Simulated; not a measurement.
# Au4Hf2Se6, PBE: a self-consistent calculation at fixed positions

Program: an electronic-structure code (development build), plane waves with its own PAW datasets. The cell is a known structure type with other elements put in, at an estimated volume. It was generated, and needn't be a real material.

## Input

Lengths are in Å, energies in eV and positions fractional. Keys for the starting density, mixing and convergence are left out.

```yaml
crystal:
  lattice:
    - [7.863789, 0.0, 0.0]
    - [0.0, 3.742879, 0.0]
    - [-1.325563, 0.0, 10.157705]
  atoms:
    - { symbol: Au, position: [0.06445, 0.25, 0.65805] }
    - { symbol: Au, position: [0.93555, 0.75, 0.34195] }
    - { symbol: Au, position: [0.74973, 0.25, 0.00293] }
    - { symbol: Au, position: [0.25027, 0.75, 0.99707] }
    - { symbol: Hf, position: [0.4096, 0.25, 0.33423] }
    - { symbol: Hf, position: [0.5904, 0.75, 0.66577] }
    - { symbol: Se, position: [0.13036, 0.25, 0.19044] }
    - { symbol: Se, position: [0.86964, 0.75, 0.80956] }
    - { symbol: Se, position: [0.45271, 0.25, 0.78917] }
    - { symbol: Se, position: [0.54729, 0.75, 0.21083] }
    - { symbol: Se, position: [0.69076, 0.25, 0.51355] }
    - { symbol: Se, position: [0.30924, 0.75, 0.48645] }
kpoints:
  mp_grid: { grid: [3, 5, 2], shift: [0.5, 0.0, 0.0] }
magnetization:
  spin_polarized: false
scf:
  occupations: { method: fermi_dirac, width: 0.092 }
  lower_state_search: "off"
hamiltonian:
  pseudopotentials: { kind: paw }
  xc: pbe
basis:
  ecutwfc: 420
```

## Result

- Free energy: -116856.2230 eV per cell, -9738.0186 eV per atom (its zero depends on the PAW datasets)
- Energy extrapolated to zero smearing: -116856.1700 eV per cell
- Valence electrons: 224
- k-points at the start of the run: 12
- Spin: not polarised

Electrons near each atom are the smooth valence density's integral over a sphere (radii in Å: Au 1.40, Hf 1.40, Se 1.40). The spheres may overlap, only waves up to 11 Å⁻¹ are summed, and the values aren't ionic charges.

| Atom | Electrons |
|---|---|
| Au 1 | 17.55 |
| Au 2 | 17.55 |
| Au 3 | 17.53 |
| Au 4 | 17.53 |
| Hf 5 | 24.14 |
| Hf 6 | 24.14 |
| Se 7 | 14.95 |
| Se 8 | 14.95 |
| Se 9 | 15.09 |
| Se 10 | 15.09 |
| Se 11 | 15.18 |
| Se 12 | 15.18 |

Long-wave Fourier components of the smooth valence density, as its integral over the cell times exp(-iG·r), in electrons:

| h k l | d, Å | Re | Im |
|---|---|---|---|
| 0 0 1 | 10.158 | -20.5 | 0.00 |
| 1 0 0 | 7.798 | -27.5 | 0.00 |
| 1 0 -1 | 6.612 | 37.7 | 0.00 |
| 1 0 1 | 5.832 | -9.62 | 0.00 |
| 0 0 2 | 5.079 | -20.0 | 0.00 |
| 1 0 -2 | 4.532 | 1.09 | 0.00 |
| 1 0 2 | 4.024 | 10.2 | 0.00 |
| 2 0 0 | 3.899 | 8.81 | 0.00 |
| 2 0 -1 | 3.808 | -36.9 | 0.00 |
| 0 1 1 | 3.512 | -8.00 | 0.00 |
| 0 1 -1 | 3.512 | 8.00 | 0.00 |
| 2 0 1 | 3.492 | -10.6 | 0.00 |
| 0 0 3 | 3.386 | 29.2 | 0.00 |
| 1 1 0 | 3.374 | -6.48 | 0.00 |

This state isn't known to be the ground state.
